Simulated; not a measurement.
# V12Pd4Rb4Ga4H8, a composed functional: a self-consistent calculation at fixed positions

Program: an electronic-structure code (development build), plane waves with its own PAW datasets. The cell is a stack of two films. It was generated, and needn't be a real material.

## Input

Lengths are in Å, energies in eV and positions fractional. Keys for the starting density, mixing and convergence are left out.

```yaml
crystal:
  lattice:
    - [4.7905, -0.015631, -0.002707]
    - [0.023974, -7.353437, 0.016197]
    - [-0.010009, -0.039051, 17.73131]
  atoms:
    - { symbol: V, position: [0.594069, 0.587389, 0.073637] }
    - { symbol: V, position: [0.588905, 0.087525, 0.271118] }
    - { symbol: V, position: [0.855765, 0.206834, 0.122514] }
    - { symbol: V, position: [0.848173, 0.710623, 0.322117] }
    - { symbol: V, position: [0.087726, 0.574567, 0.076018] }
    - { symbol: V, position: [0.096786, 0.09597, 0.270404] }
    - { symbol: V, position: [0.849761, 0.95818, 0.023674] }
    - { symbol: V, position: [0.838144, 0.448393, 0.219123] }
    - { symbol: V, position: [0.341025, 0.944404, 0.123867] }
    - { symbol: V, position: [0.358402, 0.458314, 0.322] }
    - { symbol: V, position: [0.347916, 0.203294, 0.023937] }
    - { symbol: V, position: [0.352859, 0.714398, 0.222253] }
    - { symbol: Pd, position: [0.333434, 0.334636, 0.171509] }
    - { symbol: Pd, position: [0.350833, 0.832394, 0.368209] }
    - { symbol: Pd, position: [0.838079, 0.813066, 0.169636] }
    - { symbol: Pd, position: [0.853218, 0.338067, 0.368774] }
    - { symbol: Rb, position: [0.565149, 0.228046, 0.564085] }
    - { symbol: Rb, position: [0.070892, 0.967916, 0.840102] }
    - { symbol: Rb, position: [0.561426, 0.734364, 0.650828] }
    - { symbol: Rb, position: [0.037162, 0.471086, 0.929916] }
    - { symbol: Ga, position: [0.544756, 0.270071, 0.765652] }
    - { symbol: Ga, position: [0.047172, 0.906463, 0.491711] }
    - { symbol: Ga, position: [0.544918, 0.773512, 0.451128] }
    - { symbol: Ga, position: [0.067743, 0.418821, 0.72377] }
    - { symbol: H, position: [0.55922, 0.066763, 0.736082] }
    - { symbol: H, position: [0.056958, 0.117118, 0.455007] }
    - { symbol: H, position: [0.570898, 0.575606, 0.477271] }
    - { symbol: H, position: [0.05004, 0.620682, 0.754597] }
    - { symbol: H, position: [0.059909, 0.946278, 0.582683] }
    - { symbol: H, position: [0.549482, 0.22717, 0.860118] }
    - { symbol: H, position: [0.060651, 0.44996, 0.629486] }
    - { symbol: H, position: [0.557193, 0.73217, 0.911633] }
kpoints:
  mp_grid: { grid: [4, 3, 1], shift: [0.5, 0.0, 0.5] }
magnetization:
  spin_polarized: false
scf:
  occupations: { method: fermi_dirac }
  lower_state_search: "off"
hamiltonian:
  pseudopotentials: { kind: paw }
  xc: { exchange: slater, correlation: lda }
basis:
  ecutwfc: 420
```

## Result

- Free energy: -89323.4901 eV per cell, -2791.3591 eV per atom (its zero depends on the PAW datasets)
- Energy extrapolated to zero smearing: -89322.9182 eV per cell
- Valence electrons: 324
- k-points at the start of the run: 6
- Spin: not polarised

Electrons near each atom are the smooth valence density's integral over a sphere (radii in Å: V 1.40, Pd 1.40, Rb 1.40, Ga 1.40, H 0.66). The spheres may overlap, only waves up to 11 Å⁻¹ are summed, and the values aren't ionic charges.

| Atom | Electrons |
|---|---|
| V 1 | 12.14 |
| V 2 | 12.15 |
| V 3 | 12.11 |
| V 4 | 11.96 |
| V 5 | 12.25 |
| V 6 | 12.18 |
| V 7 | 11.83 |
| V 8 | 12.17 |
| V 9 | 12.11 |
| V 10 | 11.95 |
| V 11 | 11.87 |
| V 12 | 12.19 |
| Pd 13 | 17.47 |
| Pd 14 | 18.23 |
| Pd 15 | 17.46 |
| Pd 16 | 17.20 |
| Rb 17 | 7.43 |
| Rb 18 | 7.44 |
| Rb 19 | 7.43 |
| Rb 20 | 7.51 |
| Ga 21 | 12.20 |
| Ga 22 | 12.21 |
| Ga 23 | 14.18 |
| Ga 24 | 12.21 |
| H 25 | 0.66 |
| H 26 | 0.61 |
| H 27 | 0.66 |
| H 28 | 0.66 |
| H 29 | 0.63 |
| H 30 | 0.61 |
| H 31 | 0.62 |
| H 32 | 0.51 |

Long-wave Fourier components of the smooth valence density, as its integral over the cell times exp(-iG·r), in electrons:

| h k l | d, Å | Re | Im |
|---|---|---|---|
| 0 0 1 | 17.731 | 21.1 | -118 |
| 0 0 2 | 8.866 | -40.8 | -21.8 |
| 0 1 0 | 7.353 | -2.36 | 1.50 |
| 0 1 1 | 6.803 | 13.6 | -23.2 |
| 0 1 -1 | 6.782 | -26.4 | -15.0 |
| 0 0 3 | 5.910 | 1.88 | -37.4 |
| 0 1 2 | 5.672 | 15.4 | 26.9 |
| 0 1 -2 | 5.648 | 27.4 | 18.5 |
| 1 0 0 | 4.790 | -0.36 | -0.97 |
| 1 0 -1 | 4.626 | 10.9 | -6.71 |
| 1 0 1 | 4.623 | 14.5 | -1.41 |
| 0 1 3 | 4.617 | -16.1 | 2.12 |
| 0 1 -3 | 4.597 | -23.9 | -15.5 |
| 0 0 4 | 4.433 | 0.66 | -12.4 |

This state isn't known to be the ground state.
